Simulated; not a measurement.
# Nb4O12K4, PBE +U: a self-consistent calculation at fixed positions

Program: an electronic-structure code (development build), plane waves with its own PAW datasets. The cell is a crystal's, with a point defect. It was generated, and needn't be a real material.

## Input

Lengths are in Å, energies in eV and positions fractional. Keys for the starting density, mixing and convergence are left out.

```yaml
crystal:
  lattice:
    - [4.04054862, 4.04054862, 0.0]
    - [-4.04054862, 4.04054862, 0.0]
    - [0.0, 0.0, 8.08109724]
  atoms:
    - { symbol: Nb, position: [0.0, 0.0, 0.0], spin: 1.0 }
    - { symbol: Nb, position: [0.0, 0.0, 0.5] }
    - { symbol: Nb, position: [0.5, 0.5, 0.0] }
    - { symbol: Nb, position: [0.5, 0.5, 0.5] }
    - { symbol: O, position: [0.257622919, 0.742377081, 0.0] }
    - { symbol: O, position: [0.25, 0.75, 0.5] }
    - { symbol: O, position: [0.742377081, 0.257622919, 0.0] }
    - { symbol: O, position: [0.75, 0.25, 0.5] }
    - { symbol: O, position: [0.257622919, 0.257622919, 0.0] }
    - { symbol: O, position: [0.25, 0.25, 0.5] }
    - { symbol: O, position: [0.742377081, 0.742377081, 0.0] }
    - { symbol: O, position: [0.75, 0.75, 0.5] }
    - { symbol: O, position: [0.0, 0.0, 0.257622919] }
    - { symbol: O, position: [0.0, 0.0, 0.742377081] }
    - { symbol: O, position: [0.5, 0.5, 0.25] }
    - { symbol: O, position: [0.5, 0.5, 0.75] }
    - { symbol: K, position: [0.5, 0.0, 0.25] }
    - { symbol: K, position: [0.5, 0.0, 0.75] }
    - { symbol: K, position: [0.0, 0.5, 0.25] }
    - { symbol: K, position: [0.0, 0.5, 0.75] }
kpoints:
  mp_grid: { grid: [3, 3, 3], shift: [0.5, 0.5, 0.0] }
magnetization:
  spin_polarized: true
scf:
  occupations: { method: gaussian, width: 0.0633 }
hamiltonian:
  pseudopotentials: { kind: paw }
  xc: pbe
  hubbard:
    projectors: all-electron-ortho-atomic
    sites: [{ species: Nb, l: d, u_eff: 3.77 }]
basis:
  ecutwfc: 420
total_charge: -1
```

## Result

- Free energy: -31163.4904 eV per cell, -1558.1745 eV per atom (its zero depends on the PAW datasets)
- Energy extrapolated to zero smearing: -31163.4902 eV per cell
- Valence electrons: 161
- k-points at the start of the run: 14 (the crystal's symmetry wasn't imposed)
- Spin: collinear
- Total spin moment of the cell: about 1.0 μB

Electrons near each atom are the smooth valence density's integral over a sphere (radii in Å: Nb 1.40, O 0.95, K 1.40). The spheres may overlap, only waves up to 11 Å⁻¹ are summed, and the values aren't ionic charges. The spin moments are the program's own, from other spheres that don't overlap.

| Atom | Electrons | Spin moment, μB |
|---|---|---|
| Nb 1 | 11.51 | 0.43 |
| Nb 2 | 11.92 | 0.07 |
| Nb 3 | 12.08 | 0.05 |
| Nb 4 | 11.75 | 0.04 |
| O 5 | 5.77 | -0.02 |
| O 6 | 5.77 | -0.01 |
| O 7 | 5.77 | -0.02 |
| O 8 | 5.77 | -0.01 |
| O 9 | 5.77 | -0.02 |
| O 10 | 5.77 | -0.01 |
| O 11 | 5.77 | -0.02 |
| O 12 | 5.77 | -0.01 |
| O 13 | 5.77 | -0.02 |
| O 14 | 5.77 | -0.02 |
| O 15 | 5.77 | -0.01 |
| O 16 | 5.77 | -0.01 |
| K 17 | 7.93 | 0.00 |
| K 18 | 7.93 | 0.00 |
| K 19 | 7.93 | 0.00 |
| K 20 | 7.93 | 0.00 |

Long-wave Fourier components of the smooth valence density, as its integral over the cell times exp(-iG·r), in electrons:

| h k l | d, Å | Re | Im |
|---|---|---|---|
| 0 0 1 | 8.081 | -0.50 | 0.00 |
| 0 1 0 | 5.714 | -1.07 | 0.00 |
| 1 0 0 | 5.714 | -1.02 | 0.00 |
| 0 1 1 | 4.666 | -1.57 | 0.00 |
| 0 1 -1 | 4.666 | -1.57 | 0.00 |
| 1 0 1 | 4.666 | -1.54 | 0.00 |
| 1 0 -1 | 4.666 | -1.54 | 0.00 |
| 0 0 2 | 4.040 | 29.7 | 0.00 |
| 1 1 0 | 4.040 | 29.8 | 0.00 |
| 1 -1 0 | 4.040 | 29.8 | 0.00 |
| 1 1 1 | 3.614 | -0.38 | 0.00 |
| 1 1 -1 | 3.614 | -0.38 | 0.00 |
| 1 -1 1 | 3.614 | -0.38 | 0.00 |
| 1 -1 -1 | 3.614 | -0.38 | 0.00 |

This state isn't known to be the ground state.
